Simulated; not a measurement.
# Th2O2S2, r2SCAN: a self-consistent calculation at fixed positions

Program: an electronic-structure code (development build), plane waves with its own PAW datasets. The cell is strained, with displaced atoms. It was generated, and needn't be a real material.

## Input

Lengths are in Å, energies in eV and positions fractional. Keys for the starting density, mixing and convergence are left out.

```yaml
crystal:
  lattice:
    - [3.848541, -0.009144, 0.051826]
    - [-0.009144, 3.969384, -0.045537]
    - [0.08822, -0.077515, 6.590594]
  atoms:
    - { symbol: Th, position: [0.976724, 0.478066, 0.220799] }
    - { symbol: Th, position: [0.495455, 0.984766, 0.796977] }
    - { symbol: O, position: [0.989907, 0.979006, 0.992053] }
    - { symbol: O, position: [0.451852, 0.497096, 0.961501] }
    - { symbol: S, position: [0.01597, 0.518175, 0.634201] }
    - { symbol: S, position: [0.546584, 0.047936, 0.332469] }
kpoints:
  mp_grid: { grid: [5, 5, 3], shift: [0.0, 0.5, 0.0] }
magnetization:
  spin_polarized: false
scf:
  occupations: { method: fermi_dirac, width: 0.0256 }
  lower_state_search: "off"
hamiltonian:
  pseudopotentials: { kind: paw }
  xc: r2scan
basis:
  ecutwfc: 500
```

## Result

- Free energy: -29451.2244 eV per cell, -4908.5374 eV per atom (its zero depends on the PAW datasets)
- Energy extrapolated to zero smearing: -29451.2244 eV per cell
- Valence electrons: 48
- k-points at the start of the run: 38
- Spin: not polarised

Electrons near each atom are the smooth valence density's integral over a sphere (radii in Å: Th 1.40, O 0.95, S 1.32). The spheres may overlap, only waves up to 11 Å⁻¹ are summed, and the values aren't ionic charges.

| Atom | Electrons |
|---|---|
| Th 1 | 8.61 |
| Th 2 | 8.68 |
| O 3 | 5.80 |
| O 4 | 5.81 |
| S 5 | 5.58 |
| S 6 | 5.66 |

Long-wave Fourier components of the smooth valence density, as its integral over the cell times exp(-iG·r), in electrons:

| h k l | d, Å | Re | Im |
|---|---|---|---|
| 0 0 1 | 6.588 | 9.63 | 0.85 |
| 0 1 0 | 3.969 | -0.18 | -0.39 |
| 1 0 0 | 3.848 | 0.33 | 0.21 |
| 0 1 -1 | 3.435 | 3.62 | -2.46 |
| 0 1 1 | 3.365 | -0.98 | 3.92 |
| 1 0 1 | 3.362 | 1.40 | -6.20 |
| 0 0 2 | 3.294 | -0.94 | 3.20 |
| 1 0 -1 | 3.284 | -2.97 | 3.47 |
| 1 -1 0 | 2.768 | -2.78 | 1.04 |
| 1 1 0 | 2.757 | -2.13 | 2.74 |
| 1 -1 1 | 2.585 | 8.53 | 2.44 |
| 0 1 -2 | 2.564 | -0.61 | -3.60 |
| 1 1 1 | 2.546 | 8.44 | 2.02 |
| 1 1 -1 | 2.540 | 8.57 | -0.10 |

This state isn't known to be the ground state.
